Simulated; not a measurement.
# Cs2DyZrCu2Se6, PBE: a self-consistent calculation at fixed positions

Program: an electronic-structure code (development build), plane waves with its own PAW datasets. The cell is a crystal's, with a point defect. It was generated, and needn't be a real material.

## Input

Lengths are in Å, energies in eV and positions fractional. Keys for the starting density, mixing and convergence are left out.

```yaml
crystal:
  lattice:
    - [3.921424, -0.019708, 0.014539]
    - [2.000706, -8.003195, 0.015373]
    - [-0.038053, 0.01045, -10.538435]
  atoms:
    - { symbol: Cs, position: [0.72981, 0.497858, 0.753172] }
    - { symbol: Cs, position: [0.233844, 0.512945, 0.226663] }
    - { symbol: Dy, position: [0.985045, 0.014727, 0.006353] }
    - { symbol: Zr, position: [0.00699, 0.991665, 0.50524] }
    - { symbol: Cu, position: [0.445081, 0.088398, 0.773072] }
    - { symbol: Cu, position: [0.542986, 0.918349, 0.250504] }
    - { symbol: Se, position: [0.391959, 0.242769, 0.953932] }
    - { symbol: Se, position: [0.577846, 0.769531, 0.449915] }
    - { symbol: Se, position: [0.631634, 0.768593, 0.047037] }
    - { symbol: Se, position: [0.433924, 0.231008, 0.535049] }
    - { symbol: Se, position: [0.046969, 0.914468, 0.747534] }
    - { symbol: Se, position: [0.992398, 0.122214, 0.244155] }
kpoints:
  mp_grid: { grid: [5, 3, 2], shift: [0.0, 0.0, 0.5] }
magnetization:
  spin_polarized: false
scf:
  occupations: { method: fermi_dirac }
  lower_state_search: "off"
hamiltonian:
  pseudopotentials: { kind: paw }
  xc: pbe
basis:
  ecutwfc: 420
```

## Result

- Free energy: -72204.8994 eV per cell, -6017.0749 eV per atom (its zero depends on the PAW datasets)
- Energy extrapolated to zero smearing: -72204.4988 eV per cell
- Valence electrons: 184
- k-points at the start of the run: 15
- Spin: not polarised

Electrons near each atom are the smooth valence density's integral over a sphere (radii in Å: Cs 1.40, Dy 1.40, Zr 1.40, Cu 1.40, Se 1.40). The spheres may overlap, only waves up to 11 Å⁻¹ are summed, and the values aren't ionic charges.

| Atom | Electrons |
|---|---|
| Cs 1 | 6.69 |
| Cs 2 | 6.71 |
| Dy 3 | 18.03 |
| Zr 4 | 9.89 |
| Cu 5 | 18.67 |
| Cu 6 | 18.54 |
| Se 7 | 15.19 |
| Se 8 | 15.14 |
| Se 9 | 15.08 |
| Se 10 | 15.04 |
| Se 11 | 15.18 |
| Se 12 | 15.09 |

Long-wave Fourier components of the smooth valence density, as its integral over the cell times exp(-iG·r), in electrons:

| h k l | d, Å | Re | Im |
|---|---|---|---|
| 0 0 1 | 10.538 | 12.0 | -2.02 |
| 0 1 0 | 7.993 | 75.1 | -4.18 |
| 0 1 -1 | 6.374 | -9.25 | -4.18 |
| 0 1 1 | 6.362 | 24.7 | -3.05 |
| 0 0 2 | 5.269 | -0.34 | 2.24 |
| 0 1 -2 | 4.403 | -13.8 | -2.42 |
| 0 1 2 | 4.395 | -7.19 | 2.15 |
| 0 2 0 | 3.997 | 3.63 | -2.89 |
| 1 1 0 | 3.817 | -19.0 | -3.05 |
| 1 0 0 | 3.800 | -24.8 | -0.95 |
| 0 2 -1 | 3.739 | 2.32 | -9.61 |
| 0 2 1 | 3.734 | 14.5 | 0.41 |
| 1 1 -1 | 3.598 | 20.5 | -2.62 |
| 1 0 -1 | 3.582 | -3.66 | 1.70 |

This state isn't known to be the ground state.
